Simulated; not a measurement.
# In4Se4, PBE: a self-consistent calculation at fixed positions

Program: an electronic-structure code (development build), plane waves with its own PAW datasets. The cell is a known structure type with other elements put in, at an estimated volume. It was generated, and needn't be a real material.

## Input

Lengths are in Å, energies in eV and positions fractional. Keys for the starting density, mixing and convergence are left out.

```yaml
crystal:
  lattice:
    - [4.640471, 0.0, 0.0]
    - [0.0, 11.117491, 0.0]
    - [0.0, 0.0, 4.116042]
  atoms:
    - { symbol: In, position: [0.125, 0.121, 0.25] }
    - { symbol: In, position: [0.875, 0.879, 0.75] }
    - { symbol: In, position: [0.625, 0.379, 0.75] }
    - { symbol: In, position: [0.375, 0.621, 0.25] }
    - { symbol: Se, position: [0.505, 0.855, 0.25] }
    - { symbol: Se, position: [0.495, 0.145, 0.75] }
    - { symbol: Se, position: [0.005, 0.645, 0.75] }
    - { symbol: Se, position: [0.995, 0.355, 0.25] }
kpoints:
  mp_grid: { grid: [4, 2, 5], shift: [0.5, 0.5, 0.5] }
magnetization:
  spin_polarized: false
scf:
  occupations: { method: gaussian, width: 0.0352 }
  lower_state_search: "off"
hamiltonian:
  pseudopotentials: { kind: paw }
  xc: pbe
basis:
  ecutwfc: 420
```

## Result

- Free energy: -44269.6325 eV per cell, -5533.7041 eV per atom (its zero depends on the PAW datasets)
- Energy extrapolated to zero smearing: -44269.6299 eV per cell
- Valence electrons: 116
- k-points at the start of the run: 6
- Spin: not polarised

Electrons near each atom are the smooth valence density's integral over a sphere (radii in Å: In 1.40, Se 1.40). The spheres may overlap, only waves up to 11 Å⁻¹ are summed, and the values aren't ionic charges.

| Atom | Electrons |
|---|---|
| In 1 | 11.36 |
| In 2 | 11.36 |
| In 3 | 11.36 |
| In 4 | 11.36 |
| Se 5 | 15.01 |
| Se 6 | 15.01 |
| Se 7 | 15.01 |
| Se 8 | 15.01 |

Long-wave Fourier components of the smooth valence density, as its integral over the cell times exp(-iG·r), in electrons:

| h k l | d, Å | Re | Im |
|---|---|---|---|
| 0 2 0 | 5.559 | -11.8 | 0.00 |
| 1 1 0 | 4.282 | -12.2 | 0.00 |
| 1 -1 0 | 4.282 | -12.2 | 0.00 |
| 1 2 0 | 3.562 | -25.7 | 0.00 |
| 1 -2 0 | 3.562 | 25.7 | 0.00 |
| 0 2 1 | 3.308 | 12.3 | 0.00 |
| 0 2 -1 | 3.308 | -12.3 | 0.00 |
| 1 0 1 | 3.079 | -20.3 | 0.00 |
| 1 0 -1 | 3.079 | 20.3 | 0.00 |
| 1 1 1 | 2.967 | -48.7 | 0.00 |
| 1 1 -1 | 2.967 | 48.7 | 0.00 |
| 1 -1 1 | 2.967 | 48.7 | 0.00 |
| 1 -1 -1 | 2.967 | -48.7 | 0.00 |
| 1 3 0 | 2.896 | 25.7 | 0.00 |

This state isn't known to be the ground state.
